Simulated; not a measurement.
# CH3, a composed functional: a self-consistent calculation at fixed positions

Program: an electronic-structure code (development build), plane waves with its own PAW datasets. The system is an isolated atom, molecule or cluster in a periodic box.

## Input

Lengths are in Å, energies in eV and positions fractional. Keys for the starting density, mixing and convergence are left out.

```yaml
crystal:
  lattice:
    - [10.092489, 0.0, 0.0]
    - [0.0, 9.896645, 0.0]
    - [0.0, 0.0, 9.659677]
  atoms:
    - { symbol: C, position: [0.494815862, 0.51604309, 0.471039683], spin: 1.0 }
    - { symbol: H, position: [0.509752655, 0.425910136, 0.529208349] }
    - { symbol: H, position: [0.416069694, 0.572553221, 0.521364174] }
    - { symbol: H, position: [0.583930306, 0.574089864, 0.470791651] }
kpoints:
  mp_grid: { grid: [1, 1, 1], shift: [0, 0, 0] }
magnetization:
  spin_polarized: true
scf:
  occupations: { method: fermi_dirac }
hamiltonian:
  pseudopotentials: { kind: paw }
  xc:
    exchange: hjs_pbesol
    correlation: pbesol
    exx: { coeff: 0.228, omega: 0.196 }
basis:
  ecutwfc: 420
```

## Result

- Free energy: -293.4367 eV per cell, -73.3592 eV per atom (its zero depends on the PAW datasets)
- Valence electrons: 7
- k-points at the start of the run: 1
- Spin: collinear
- Total spin moment of the cell: about 1.0 μB

Electrons near each atom are the smooth valence density's integral over a sphere (radii in Å: C 1.06, H 0.66). The spheres may overlap, only waves up to 11 Å⁻¹ are summed, and the values aren't ionic charges. The spin moments are the program's own, from other spheres that don't overlap.

| Atom | Electrons | Spin moment, μB |
|---|---|---|
| C 1 | 4.24 | 0.17 |
| H 2 | 0.90 | 0.00 |
| H 3 | 0.87 | 0.00 |
| H 4 | 0.90 | 0.00 |

Long-wave Fourier components of the smooth valence density, as its integral over the cell times exp(-iG·r), in electrons:

| h k l | d, Å | Re | Im |
|---|---|---|---|
| 1 0 0 | 10.092 | -6.44 | -0.08 |
| 0 1 0 | 9.897 | -6.37 | 0.79 |
| 0 0 1 | 9.660 | -6.54 | -0.62 |
| 1 1 0 | 7.066 | 5.91 | -0.58 |
| 1 -1 0 | 7.066 | 5.84 | 0.74 |
| 1 0 1 | 6.978 | 6.11 | 0.66 |
| 1 0 -1 | 6.978 | 5.92 | -0.50 |
| 0 1 1 | 6.913 | 6.11 | -0.15 |
| 0 1 -1 | 6.913 | 5.80 | -1.33 |
| 1 1 1 | 5.703 | -5.75 | 0.05 |
| 1 1 -1 | 5.703 | -5.30 | 1.04 |
| 1 -1 1 | 5.703 | -5.40 | -1.30 |
| 1 -1 -1 | 5.703 | -5.52 | -0.10 |
| 2 0 0 | 5.046 | 5.02 | 0.13 |

This state isn't known to be the ground state.
